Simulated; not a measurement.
# In4S6, a composed functional: a self-consistent calculation at fixed positions

Program: an electronic-structure code (development build), plane waves with its own PAW datasets. The cell is strained, with displaced atoms. It was generated, and needn't be a real material.

## Input

Lengths are in Å, energies in eV and positions fractional. Keys for the starting density, mixing and convergence are left out.

```yaml
crystal:
  lattice:
    - [6.794127, -0.236135, 0.113578]
    - [-3.601563, 6.077006, -0.049495]
    - [-3.363844, 2.111899, 5.797348]
  atoms:
    - { symbol: In, position: [0.338602, 0.613961, 0.058874] }
    - { symbol: In, position: [0.143502, 0.807439, 0.438442] }
    - { symbol: In, position: [0.611517, 0.296217, 0.931934] }
    - { symbol: In, position: [0.879826, 0.188769, 0.585595] }
    - { symbol: S, position: [0.579151, 0.723833, 0.703666] }
    - { symbol: S, position: [0.224433, 0.088115, 0.738223] }
    - { symbol: S, position: [0.943638, 0.411048, 0.74961] }
    - { symbol: S, position: [0.447862, 0.25096, 0.241058] }
    - { symbol: S, position: [0.698036, 0.895935, 0.219769] }
    - { symbol: S, position: [0.116197, 0.599326, 0.247196] }
kpoints:
  mp_grid: { grid: [2, 2, 2], shift: [0, 0, 0] }
magnetization:
  spin_polarized: false
scf:
  occupations: { method: fermi_dirac, width: 0.0154 }
hamiltonian:
  pseudopotentials: { kind: paw }
  xc:
    exchange: pbe
    correlation: pbe
    exx: [{ coeff: 0.194, omega: 0.939 }, { coeff: 0.041 }]
basis:
  ecutwfc: 420
```

## Result

The hybrid ran on the mesh above. Its free energy and density were then corrected to a 4×3×3 mesh, by adding the change that a PBE run showed between the two meshes.

- Free energy: -27818.2361 eV per cell, -2781.8236 eV per atom (its zero depends on the PAW datasets)
- Valence electrons: 88
- k-points at the start of the run: 8
- Spin: not polarised

Electrons near each atom are the smooth valence density's integral over a sphere (radii in Å: In 1.40, S 1.32). The spheres may overlap, only waves up to 11 Å⁻¹ are summed, and the values aren't ionic charges.

| Atom | Electrons |
|---|---|
| In 1 | 11.47 |
| In 2 | 11.32 |
| In 3 | 11.39 |
| In 4 | 11.62 |
| S 5 | 5.18 |
| S 6 | 5.41 |
| S 7 | 5.54 |
| S 8 | 5.25 |
| S 9 | 5.28 |
| S 10 | 5.43 |

Long-wave Fourier components of the smooth valence density, as its integral over the cell times exp(-iG·r), in electrons:

| h k l | d, Å | Re | Im |
|---|---|---|---|
| 0 0 1 | 5.849 | 0.15 | 1.89 |
| 1 -1 -1 | 5.689 | 3.42 | -1.41 |
| 0 1 0 | 5.626 | -4.17 | -2.44 |
| 1 0 0 | 5.491 | -0.94 | -4.20 |
| 1 -1 0 | 5.061 | -14.8 | 3.08 |
| 0 1 1 | 4.933 | 0.44 | -2.39 |
| 1 0 -1 | 4.727 | -11.6 | -3.69 |
| 1 0 1 | 3.535 | -29.6 | 2.49 |
| 1 -2 -1 | 3.531 | 19.2 | -5.19 |
| 0 1 -1 | 3.523 | -26.5 | -4.75 |
| 1 -1 -2 | 3.509 | -32.3 | 2.89 |
| 2 -1 -1 | 3.389 | 23.8 | 0.20 |
| 1 1 0 | 3.324 | 21.2 | 5.32 |
| 1 -1 1 | 3.077 | 0.97 | 1.45 |

This state isn't known to be the ground state.
